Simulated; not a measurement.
# Tl2Ga2Se3, a composed functional: a self-consistent calculation at fixed positions

Program: an electronic-structure code (development build), plane waves with its own PAW datasets. The cell is a crystal's, with a point defect. It was generated, and needn't be a real material.

## Input

Lengths are in Å, energies in eV and positions fractional. Keys for the starting density, mixing and convergence are left out.

```yaml
crystal:
  lattice:
    - [-0.13159, 0.013563, 6.462215]
    - [3.881738, -4.055101, 3.140027]
    - [3.905451, 3.947224, -3.305166]
  atoms:
    - { symbol: Tl, position: [0.247938, 0.985466, 0.994938] }
    - { symbol: Tl, position: [0.750155, 0.981632, 0.983708] }
    - { symbol: Ga, position: [0.759719, 0.504132, 0.503143] }
    - { symbol: Ga, position: [0.274196, 0.516294, 0.531405] }
    - { symbol: Se, position: [0.648787, 0.505364, 0.789002] }
    - { symbol: Se, position: [0.361734, 0.488604, 0.195693] }
    - { symbol: Se, position: [0.854759, 0.795042, 0.516812] }
kpoints:
  mp_grid: { grid: [4, 3, 3], shift: [0.5, 0.0, 0.0] }
magnetization:
  spin_polarized: false
scf:
  occupations: { method: fermi_dirac }
  lower_state_search: "off"
hamiltonian:
  pseudopotentials: { kind: paw }
  xc: { exchange: b88, correlation: lda }
total_charge: -2
basis:
  ecutwfc: 420
```

## Result

- Free energy: -47360.3895 eV per cell, -6765.7699 eV per atom (its zero depends on the PAW datasets)
- Energy extrapolated to zero smearing: -47360.3433 eV per cell
- Valence electrons: 102
- k-points at the start of the run: 18
- Spin: not polarised

Electrons near each atom are the smooth valence density's integral over a sphere (radii in Å: Tl 1.40, Ga 1.40, Se 1.40). The spheres may overlap, only waves up to 11 Å⁻¹ are summed, and the values aren't ionic charges.

| Atom | Electrons |
|---|---|
| Tl 1 | 11.32 |
| Tl 2 | 11.33 |
| Ga 3 | 12.57 |
| Ga 4 | 12.58 |
| Se 5 | 15.54 |
| Se 6 | 15.26 |
| Se 7 | 15.37 |

Long-wave Fourier components of the smooth valence density, as its integral over the cell times exp(-iG·r), in electrons:

| h k l | d, Å | Re | Im |
|---|---|---|---|
| 0 1 0 | 5.660 | -26.2 | 16.6 |
| 0 0 1 | 5.508 | -7.60 | 5.72 |
| 1 0 -1 | 5.074 | 8.31 | -13.1 |
| 1 0 0 | 5.037 | -9.46 | 11.5 |
| 1 1 -1 | 5.020 | -6.86 | -9.09 |
| 1 1 0 | 4.871 | 9.38 | 10.5 |
| 0 1 -1 | 4.007 | 30.2 | -10.6 |
| 0 1 1 | 3.890 | 24.0 | -12.5 |
| 2 1 -1 | 3.229 | 1.11 | 1.14 |
| 1 -1 0 | 3.176 | 26.0 | -4.85 |
| 1 -1 -1 | 3.155 | -20.5 | 4.05 |
| 1 2 -1 | 3.117 | 25.7 | 4.18 |
| 1 1 -2 | 3.114 | -30.1 | 9.72 |
| 1 0 -2 | 3.098 | 29.6 | 7.53 |

This state isn't known to be the ground state.
